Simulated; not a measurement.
# CaMgC2O5, PBE: a self-consistent calculation at fixed positions

Program: an electronic-structure code (development build), plane waves with its own PAW datasets. The cell is a crystal's, with a point defect. It was generated, and needn't be a real material.

## Input

Lengths are in Å, energies in eV and positions fractional. Keys for the starting density, mixing and convergence are left out.

```yaml
crystal:
  lattice:
    - [2.417003, 4.185199, 0.00098]
    - [-2.416986, 4.18519, -0.001892]
    - [0.003186, -2.790714, 5.368141]
  atoms:
    - { symbol: Ca, position: [0.995829, 0.965527, 0.985662] }
    - { symbol: Mg, position: [0.467744, 0.482912, 0.468056] }
    - { symbol: C, position: [0.267662, 0.21616, 0.752277] }
    - { symbol: C, position: [0.716768, 0.781385, 0.265695] }
    - { symbol: O, position: [0.314249, 0.450614, 0.721244] }
    - { symbol: O, position: [0.954853, 0.290868, 0.734002] }
    - { symbol: O, position: [0.528919, 0.02818, 0.274254] }
    - { symbol: O, position: [0.705845, 0.515597, 0.244588] }
    - { symbol: O, position: [0.025835, 0.723835, 0.265999] }
kpoints:
  mp_grid: { grid: [5, 5, 4], shift: [0.0, 0.0, 0.5] }
magnetization:
  spin_polarized: false
scf:
  occupations: { method: fermi_dirac }
hamiltonian:
  pseudopotentials: { kind: paw }
  xc: pbe
total_charge: -2
basis:
  ecutwfc: 420
```

## Result

- Free energy: -7063.5076 eV per cell, -784.8342 eV per atom (its zero depends on the PAW datasets)
- Energy extrapolated to zero smearing: -7063.4862 eV per cell
- Valence electrons: 60
- k-points at the start of the run: 50
- Spin: not polarised

Electrons near each atom are the smooth valence density's integral over a sphere (radii in Å: Ca 1.40, Mg 1.40, C 1.06, O 0.95). The spheres may overlap, only waves up to 11 Å⁻¹ are summed, and the values aren't ionic charges.

| Atom | Electrons |
|---|---|
| Ca 1 | 8.64 |
| Mg 2 | 9.66 |
| C 3 | 4.86 |
| C 4 | 6.94 |
| O 5 | 5.96 |
| O 6 | 5.95 |
| O 7 | 6.43 |
| O 8 | 6.07 |
| O 9 | 5.98 |

Long-wave Fourier components of the smooth valence density, as its integral over the cell times exp(-iG·r), in electrons:

| h k l | d, Å | Re | Im |
|---|---|---|---|
| 0 0 1 | 5.368 | -3.53 | -6.11 |
| 1 0 0 | 4.052 | -0.38 | 0.02 |
| 1 1 -1 | 4.051 | -2.45 | -5.21 |
| 0 1 0 | 4.050 | -6.96 | -1.41 |
| 0 1 -1 | 3.716 | -1.61 | 4.81 |
| 1 1 0 | 3.713 | 5.26 | 5.43 |
| 1 0 -1 | 3.713 | 1.22 | -4.02 |
| 1 0 1 | 2.903 | 23.0 | 7.43 |
| 1 1 -2 | 2.902 | 20.0 | 0.67 |
| 0 1 1 | 2.900 | 25.5 | -0.46 |
| 0 0 2 | 2.684 | -12.5 | 3.50 |
| 0 1 -2 | 2.554 | 5.16 | 0.37 |
| 1 1 1 | 2.552 | 1.24 | 0.77 |
| 1 0 -2 | 2.551 | -1.25 | -0.33 |

This state isn't known to be the ground state.
